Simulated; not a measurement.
# O2Cl2Ti2, a composed functional: a self-consistent calculation at fixed positions

Program: an electronic-structure code (development build), plane waves with its own PAW datasets. The cell is strained, with displaced atoms. It was generated, and needn't be a real material.

## Input

Lengths are in Å, energies in eV and positions fractional. Keys for the starting density, mixing and convergence are left out.

```yaml
crystal:
  lattice:
    - [3.821208, 0.003175, -0.010028]
    - [0.002818, 3.399566, -0.001671]
    - [-0.021309, -0.003999, 8.107609]
  atoms:
    - { symbol: O, position: [0.707895, 0.815458, 0.952353] }
    - { symbol: O, position: [0.247905, 0.207874, 0.067519] }
    - { symbol: Cl, position: [0.264788, 0.282893, 0.684218] }
    - { symbol: Cl, position: [0.754745, 0.787032, 0.335407] }
    - { symbol: Ti, position: [0.241195, 0.732414, 0.889319], spin: 1.0 }
    - { symbol: Ti, position: [0.818684, 0.339261, 0.121492], spin: -1.0 }
kpoints:
  mp_grid: { grid: [5, 5, 3], shift: [0, 0, 0] }
magnetization:
  spin_polarized: true
scf:
  occupations: { method: fermi_dirac }
hamiltonian:
  pseudopotentials: { kind: paw }
  xc:
    exchange: pbe
    correlation: pbe
    exx: { coeff: 0.195, omega: 0.259 }
basis:
  ecutwfc: 420
```

## Result

- Free energy: -8301.6693 eV per cell, -1383.6116 eV per atom (its zero depends on the PAW datasets)
- Energy extrapolated to zero smearing: -8301.6689 eV per cell
- Valence electrons: 50
- k-points at the start of the run: 38
- Spin: collinear
- Total spin moment of the cell: about 0.0 μB

Electrons near each atom are the smooth valence density's integral over a sphere (radii in Å: O 0.95, Cl 1.28, Ti 1.40). The spheres may overlap, only waves up to 11 Å⁻¹ are summed, and the values aren't ionic charges. The spin moments are the program's own, from other spheres that don't overlap.

| Atom | Electrons | Spin moment, μB |
|---|---|---|
| O 1 | 5.78 | -0.03 |
| O 2 | 5.81 | 0.03 |
| Cl 3 | 6.31 | 0.00 |
| Cl 4 | 6.29 | 0.00 |
| Ti 5 | 11.31 | 0.61 |
| Ti 6 | 11.51 | -0.57 |

Long-wave Fourier components of the smooth valence density, as its integral over the cell times exp(-iG·r), in electrons:

| h k l | d, Å | Re | Im |
|---|---|---|---|
| 0 0 1 | 8.107 | 21.2 | -0.90 |
| 0 0 2 | 4.054 | 4.07 | -0.38 |
| 1 0 0 | 3.821 | 2.47 | -0.88 |
| 1 0 -1 | 3.463 | -12.4 | 1.69 |
| 1 0 1 | 3.450 | 15.8 | -4.22 |
| 0 1 0 | 3.400 | -1.76 | 0.91 |
| 0 1 -1 | 3.136 | 4.89 | -0.08 |
| 0 1 1 | 3.134 | -6.36 | 1.49 |
| 1 0 -2 | 2.788 | -2.88 | 3.21 |
| 1 0 2 | 2.773 | 1.92 | -2.66 |
| 0 0 3 | 2.703 | 2.02 | -1.07 |
| 0 1 -2 | 2.606 | 22.9 | -1.86 |
| 0 1 2 | 2.604 | -19.2 | 5.75 |
| 1 1 0 | 2.542 | -3.24 | -3.32 |

This state isn't known to be the ground state.
